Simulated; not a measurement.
# Ti2S6Ba2, r2SCAN: a self-consistent calculation at fixed positions

Program: an electronic-structure code (development build), plane waves with its own PAW datasets. The cell is a slab in vacuum. It was generated, and needn't be a real material.

## Input

Lengths are in Å, energies in eV and positions fractional. Keys for the starting density, mixing and convergence are left out.

```yaml
crystal:
  lattice:
    - [5.786164, 0.0, 0.0]
    - [0.021306, -6.699235, 0.0]
    - [0.0, 0.0, 17.945986]
  atoms:
    - { symbol: Ti, position: [0.024924, 0.979261, 0.027835], spin: 1.0 }
    - { symbol: Ti, position: [0.477477, 0.946022, 0.014704], spin: 1.0 }
    - { symbol: S, position: [0.273956, 0.205949, 0.074539], spin: 0.0 }
    - { symbol: S, position: [0.770642, 0.742644, 0.27408], spin: 0.0 }
    - { symbol: S, position: [0.248833, 0.401821, 0.251058], spin: 0.0 }
    - { symbol: S, position: [0.757917, 0.228932, 0.290111], spin: 0.0 }
    - { symbol: S, position: [0.243438, 0.68122, 0.097408], spin: 0.0 }
    - { symbol: S, position: [0.792693, 0.953059, 0.121372], spin: 0.0 }
    - { symbol: Ba, position: [0.725111, 0.473175, 0.128889], spin: 0.0 }
    - { symbol: Ba, position: [0.259911, 0.977834, 0.257268], spin: 0.0 }
kpoints:
  mp_grid: { grid: [3, 3, 1], shift: [0.5, 0.0, 0.0] }
magnetization:
  spin_polarized: true
scf:
  occupations: { method: cold, width: 0.0563 }
hamiltonian:
  pseudopotentials: { kind: paw }
  xc: r2scan
basis:
  ecutwfc: 500
```

## Result

- Free energy: -22378.7223 eV per cell, -2237.8722 eV per atom (its zero depends on the PAW datasets)
- Energy extrapolated to zero smearing: -22378.7230 eV per cell
- Valence electrons: 80
- k-points at the start of the run: 5
- Spin: collinear
- Total spin moment of the cell: about 2.6 μB

Electrons near each atom are the smooth valence density's integral over a sphere (radii in Å: Ti 1.40, S 1.32, Ba 1.40). The spheres may overlap, only waves up to 11 Å⁻¹ are summed, and the values aren't ionic charges. The spin moments are the program's own, from other spheres that don't overlap.

| Atom | Electrons | Spin moment, μB |
|---|---|---|
| Ti 1 | 11.09 | 0.62 |
| Ti 2 | 10.71 | 1.20 |
| S 3 | 5.41 | -0.07 |
| S 4 | 5.01 | -0.49 |
| S 5 | 5.03 | 0.00 |
| S 6 | 4.93 | 0.04 |
| S 7 | 5.22 | -0.11 |
| S 8 | 5.40 | -0.05 |
| Ba 9 | 7.31 | 0.01 |
| Ba 10 | 7.33 | 0.00 |

Long-wave Fourier components of the smooth valence density, as its integral over the cell times exp(-iG·r), in electrons:

| h k l | d, Å | Re | Im |
|---|---|---|---|
| 0 0 1 | 17.946 | 41.2 | -47.3 |
| 0 0 2 | 8.973 | 2.06 | -24.4 |
| 0 1 0 | 6.699 | 20.7 | 2.91 |
| 0 1 1 | 6.276 | 16.9 | 1.23 |
| 0 1 -1 | 6.276 | 18.1 | 8.52 |
| 0 0 3 | 5.982 | 16.1 | -6.02 |
| 1 0 0 | 5.786 | 0.14 | -3.32 |
| 1 0 1 | 5.507 | -0.02 | -6.06 |
| 1 0 -1 | 5.507 | -1.09 | -3.78 |
| 0 1 2 | 5.368 | 18.5 | 3.12 |
| 0 1 -2 | 5.368 | 13.4 | 6.25 |
| 1 0 2 | 4.863 | -2.11 | -5.61 |
| 1 0 -2 | 4.863 | 0.03 | -3.47 |
| 0 0 4 | 4.487 | 16.8 | -23.1 |

This state isn't known to be the ground state.
